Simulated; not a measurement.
# SrSiHGa, PBE: a self-consistent calculation at fixed positions

Program: an electronic-structure code (development build), plane waves with its own PAW datasets. The cell is a crystal's, with a point defect. It was generated, and needn't be a real material.

## Input

Lengths are in Å, energies in eV and positions fractional. Keys for the starting density, mixing and convergence are left out.

```yaml
crystal:
  lattice:
    - [2.120526, 3.640727, 0.02269]
    - [-2.103475, 3.630882, -0.000149]
    - [0.02728, 0.015544, 5.030856]
  atoms:
    - { symbol: Sr, position: [0.979314, 0.000361, 0.012773] }
    - { symbol: Si, position: [0.670119, 0.663048, 0.557869] }
    - { symbol: H, position: [0.686164, 0.64434, 0.900699] }
    - { symbol: Ga, position: [0.355364, 0.314047, 0.443169] }
kpoints:
  mp_grid: { grid: [5, 5, 4], shift: [0.0, 0.5, 0.0] }
magnetization:
  spin_polarized: false
scf:
  occupations: { method: gaussian, width: 0.189 }
  lower_state_search: "off"
hamiltonian:
  pseudopotentials: { kind: paw }
  xc: pbe
basis:
  ecutwfc: 420
```

## Result

- Free energy: -7980.2525 eV per cell, -1995.0631 eV per atom (its zero depends on the PAW datasets)
- Energy extrapolated to zero smearing: -7980.2513 eV per cell
- Valence electrons: 28
- k-points at the start of the run: 51
- Spin: not polarised

Electrons near each atom are the smooth valence density's integral over a sphere (radii in Å: Sr 1.40, Si 1.40, H 0.66, Ga 1.40). The spheres may overlap, only waves up to 11 Å⁻¹ are summed, and the values aren't ionic charges.

| Atom | Electrons |
|---|---|
| Sr 1 | 8.06 |
| Si 2 | 3.35 |
| H 3 | 0.68 |
| Ga 4 | 12.19 |

Long-wave Fourier components of the smooth valence density, as the integral over the cell of the density times exp(-iG·r), in electrons:

| h k l | d, Å | Re | Im |
|---|---|---|---|
| 0 0 1 | 5.031 | -5.01 | -3.11 |
| 1 0 0 | 3.660 | -1.73 | -5.03 |
| 0 1 0 | 3.645 | 0.32 | -7.25 |
| 1 1 0 | 3.636 | -0.54 | 7.41 |
| 1 0 1 | 2.977 | 6.78 | 8.23 |
| 0 1 -1 | 2.960 | 11.6 | 6.93 |
| 1 1 1 | 2.955 | 12.3 | -5.66 |
| 0 1 1 | 2.943 | 4.35 | 7.83 |
| 1 0 -1 | 2.942 | 13.0 | 5.63 |
| 1 1 -1 | 2.938 | 5.21 | -7.29 |
| 0 0 2 | 2.515 | 10.3 | 4.93 |
| 1 -1 0 | 2.112 | 10.1 | -1.64 |
| 2 1 0 | 2.107 | 10.2 | -0.51 |
| 1 2 0 | 2.098 | 10.2 | 1.15 |

This state isn't known to be the ground state.
